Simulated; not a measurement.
# Pt4Hg2Se6Ni, PBE: a self-consistent calculation at fixed positions

Program: an electronic-structure code (development build), plane waves with its own PAW datasets. The cell is a crystal's, with a point defect. It was generated, and needn't be a real material.

## Input

Lengths are in Å, energies in eV and positions fractional. Keys for the starting density, mixing and convergence are left out.

```yaml
crystal:
  lattice:
    - [7.637627, -0.038688, 0.015498]
    - [-0.038688, 7.666849, -0.025517]
    - [0.011169, -0.01839, 5.468299]
  atoms:
    - { symbol: Pt, position: [0.998385, 0.005651, 0.005781] }
    - { symbol: Pt, position: [0.497848, 0.002887, 0.018418] }
    - { symbol: Pt, position: [0.011822, 0.499381, 0.010911] }
    - { symbol: Pt, position: [0.507631, 0.491574, 0.0096] }
    - { symbol: Hg, position: [0.314458, 0.654084, 0.368763] }
    - { symbol: Hg, position: [0.66605, 0.336804, 0.646794] }
    - { symbol: Se, position: [0.808421, 0.166281, 0.236926] }
    - { symbol: Se, position: [0.838981, 0.645435, 0.245747] }
    - { symbol: Se, position: [0.366812, 0.183863, 0.247538] }
    - { symbol: Se, position: [0.191487, 0.82851, 0.753836] }
    - { symbol: Se, position: [0.638247, 0.823152, 0.748558] }
    - { symbol: Se, position: [0.164318, 0.361867, 0.730459] }
    - { symbol: Ni, position: [0.039946, 0.047832, 0.504686] }
kpoints:
  mp_grid: { grid: [3, 3, 4], shift: [0.0, 0.0, 0.0] }
magnetization:
  spin_polarized: false
scf:
  occupations: { method: fermi_dirac }
  lower_state_search: "off"
hamiltonian:
  pseudopotentials: { kind: paw }
  xc: pbe
basis:
  ecutwfc: 420
```

## Result

- Free energy: -116367.5593 eV per cell, -8951.3507 eV per atom (its zero depends on the PAW datasets)
- Energy extrapolated to zero smearing: -116367.3764 eV per cell
- Valence electrons: 226
- k-points at the start of the run: 19
- Spin: not polarised

Electrons near each atom are the smooth valence density's integral over a sphere (radii in Å: Pt 1.40, Hg 1.40, Se 1.40, Ni 1.38). The spheres may overlap, only waves up to 11 Å⁻¹ are summed, and the values aren't ionic charges.

| Atom | Electrons |
|---|---|
| Pt 1 | 16.93 |
| Pt 2 | 17.19 |
| Pt 3 | 17.24 |
| Pt 4 | 16.68 |
| Hg 5 | 18.50 |
| Hg 6 | 18.50 |
| Se 7 | 15.06 |
| Se 8 | 15.11 |
| Se 9 | 15.23 |
| Se 10 | 14.96 |
| Se 11 | 14.93 |
| Se 12 | 15.09 |
| Ni 13 | 17.27 |

Long-wave Fourier components of the smooth valence density, as its integral over the cell times exp(-iG·r), in electrons:

| h k l | d, Å | Re | Im |
|---|---|---|---|
| 0 1 0 | 7.666 | 4.75 | -7.05 |
| 1 0 0 | 7.637 | 6.63 | -5.58 |
| 0 0 1 | 5.468 | 23.0 | -2.74 |
| 1 -1 0 | 5.438 | 1.89 | 0.60 |
| 1 1 0 | 5.384 | 20.8 | -2.29 |
| 0 1 -1 | 4.466 | 3.45 | 3.01 |
| 1 0 1 | 4.455 | -0.81 | 6.95 |
| 0 1 1 | 4.438 | -8.17 | 2.86 |
| 1 0 -1 | 4.438 | -11.5 | 7.50 |
| 1 -1 1 | 3.871 | -13.8 | -2.02 |
| 1 -1 -1 | 3.841 | 0.81 | -3.93 |
| 1 1 -1 | 3.840 | -38.6 | 3.99 |
| 0 2 0 | 3.833 | 18.4 | -8.49 |
| 1 1 1 | 3.833 | -19.1 | 9.33 |

This state isn't known to be the ground state.
